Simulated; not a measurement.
# Ir4As8, a composed functional: a self-consistent calculation at fixed positions

Program: an electronic-structure code (development build), plane waves with its own PAW datasets. The cell is a crystal's, with a point defect. It was generated, and needn't be a real material.

## Input

Lengths are in Å, energies in eV and positions fractional. Keys for the starting density, mixing and convergence are left out.

```yaml
crystal:
  lattice:
    - [6.015798, 0.00647, -0.01859]
    - [0.006488, 6.110623, -0.005238]
    - [-2.427584, -0.007476, 5.707923]
  atoms:
    - { symbol: Ir, position: [0.284569, 0.997095, 0.301565] }
    - { symbol: Ir, position: [0.717307, 0.516978, 0.195962] }
    - { symbol: Ir, position: [0.726026, 0.013865, 0.732747] }
    - { symbol: As, position: [0.274524, 0.492545, 0.786581] }
    - { symbol: As, position: [0.341841, 0.369192, 0.185569] }
    - { symbol: As, position: [0.674929, 0.881906, 0.336716] }
    - { symbol: As, position: [0.668289, 0.654893, 0.821532] }
    - { symbol: As, position: [0.349072, 0.1174, 0.695086] }
    - { symbol: As, position: [0.16134, 0.62225, 0.355704] }
    - { symbol: Ir, position: [0.848719, 0.116528, 0.12435] }
    - { symbol: As, position: [0.838128, 0.363107, 0.617851] }
    - { symbol: As, position: [0.143749, 0.872645, 0.859461] }
kpoints:
  mp_grid: { grid: [3, 3, 3], shift: [0.5, 0.5, 0.0] }
magnetization:
  spin_polarized: false
scf:
  occupations: { method: fermi_dirac }
  lower_state_search: "off"
hamiltonian:
  pseudopotentials: { kind: paw }
  xc: { exchange: { pbe: 0.24, rpbe: 0.76 }, correlation: lyp }
basis:
  ecutwfc: 420
```

## Result

- Free energy: -86606.0983 eV per cell, -7217.1749 eV per atom (its zero depends on the PAW datasets)
- Energy extrapolated to zero smearing: -86606.0126 eV per cell
- Valence electrons: 188
- k-points at the start of the run: 14
- Spin: not polarised

Electrons near each atom are the smooth valence density's integral over a sphere (radii in Å: Ir 1.40, As 1.40). The spheres may overlap, only waves up to 11 Å⁻¹ are summed, and the values aren't ionic charges.

| Atom | Electrons |
|---|---|
| Ir 1 | 16.32 |
| Ir 2 | 16.27 |
| Ir 3 | 16.67 |
| As 4 | 14.36 |
| As 5 | 14.44 |
| As 6 | 14.47 |
| As 7 | 14.45 |
| As 8 | 14.59 |
| As 9 | 14.30 |
| Ir 10 | 16.18 |
| As 11 | 14.21 |
| As 12 | 14.25 |

Long-wave Fourier components of the smooth valence density, as its integral over the cell times exp(-iG·r), in electrons:

| h k l | d, Å | Re | Im |
|---|---|---|---|
| 0 1 0 | 6.111 | 6.54 | 0.11 |
| 0 0 1 | 5.700 | 2.09 | -0.95 |
| 1 0 0 | 5.529 | -7.06 | 4.26 |
| 1 0 -1 | 5.098 | 3.44 | 3.24 |
| 0 1 -1 | 4.172 | -3.70 | -3.63 |
| 0 1 1 | 4.165 | -2.22 | 5.06 |
| 1 1 0 | 4.102 | -1.45 | 3.73 |
| 1 -1 0 | 4.097 | 2.12 | 2.04 |
| 1 1 -1 | 3.920 | 21.1 | 2.93 |
| 1 -1 -1 | 3.909 | 25.1 | 2.67 |
| 1 0 1 | 3.361 | -0.43 | 1.92 |
| 1 0 -2 | 3.075 | -7.72 | 6.75 |
| 0 2 0 | 3.055 | 37.3 | -1.95 |
| 2 0 -1 | 2.993 | -0.32 | -1.78 |

This state isn't known to be the ground state.
